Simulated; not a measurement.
# K4O6, revPBE: a self-consistent calculation at fixed positions

Program: an electronic-structure code (development build), plane waves with its own PAW datasets. The cell is a known structure type with other elements put in, at an estimated volume. It was generated, and needn't be a real material.

## Input

Lengths are in Å, energies in eV and positions fractional. Keys for the starting density, mixing and convergence are left out.

```yaml
crystal:
  lattice:
    - [3.280636, 4.449888, 0.0]
    - [3.280636, -4.449888, 0.0]
    - [0.0, 0.0, -6.708495]
  atoms:
    - { symbol: K, position: [0.5732, 0.4268, 0.1629] }
    - { symbol: K, position: [0.4268, 0.5732, 0.6629] }
    - { symbol: O, position: [0.0663, 0.3873, 0.0] }
    - { symbol: O, position: [0.9337, 0.6127, 0.5] }
    - { symbol: O, position: [0.6127, 0.9337, 0.0] }
    - { symbol: O, position: [0.3873, 0.0663, 0.5] }
    - { symbol: O, position: [0.7941, 0.2059, 0.8423] }
    - { symbol: O, position: [0.2059, 0.7941, 0.3423] }
    - { symbol: K, position: [0.1057, 0.8943, 0.8855] }
    - { symbol: K, position: [0.8943, 0.1057, 0.3855] }
kpoints:
  mp_grid: { grid: [4, 4, 3], shift: [0.0, 0.0, 0.5] }
magnetization:
  spin_polarized: false
scf:
  occupations: { method: cold, width: 0.0231 }
  lower_state_search: "off"
hamiltonian:
  pseudopotentials: { kind: paw }
  xc: revpbe
basis:
  ecutwfc: 420
```

## Result

- Free energy: -9566.1760 eV per cell, -956.6176 eV per atom (its zero depends on the PAW datasets)
- Energy extrapolated to zero smearing: -9566.1760 eV per cell
- Valence electrons: 72
- k-points at the start of the run: 14
- Spin: not polarised

Electrons near each atom are the smooth valence density's integral over a sphere (radii in Å: K 1.40, O 0.95). The spheres may overlap, only waves up to 11 Å⁻¹ are summed, and the values aren't ionic charges.

| Atom | Electrons |
|---|---|
| K 1 | 7.82 |
| K 2 | 7.82 |
| O 3 | 5.35 |
| O 4 | 5.35 |
| O 5 | 5.35 |
| O 6 | 5.35 |
| O 7 | 5.23 |
| O 8 | 5.23 |
| K 9 | 7.85 |
| K 10 | 7.85 |

Long-wave Fourier components of the smooth valence density, as the integral over the cell of the density times exp(-iG·r), in electrons:

| h k l | d, Å | Re | Im |
|---|---|---|---|
| 0 1 0 | 5.281 | 3.27 | 0.00 |
| 1 0 0 | 5.281 | 3.27 | 0.00 |
| 1 -1 0 | 4.450 | -6.94 | 0.00 |
| 0 1 1 | 4.150 | -1.95 | -4.87 |
| 0 1 -1 | 4.150 | 1.95 | -4.87 |
| 1 0 1 | 4.150 | 1.95 | 4.87 |
| 1 0 -1 | 4.150 | -1.95 | 4.87 |
| 1 -1 1 | 3.708 | -4.74 | 7.06 |
| 1 -1 -1 | 3.708 | 4.74 | 7.06 |
| 0 0 2 | 3.354 | 11.6 | 9.58 |
| 1 1 0 | 3.281 | 12.7 | 0.00 |
| 0 1 2 | 2.831 | 5.28 | 17.0 |
| 0 1 -2 | 2.831 | 5.28 | -17.0 |
| 1 0 2 | 2.831 | 5.28 | 17.0 |

This state isn't known to be the ground state.
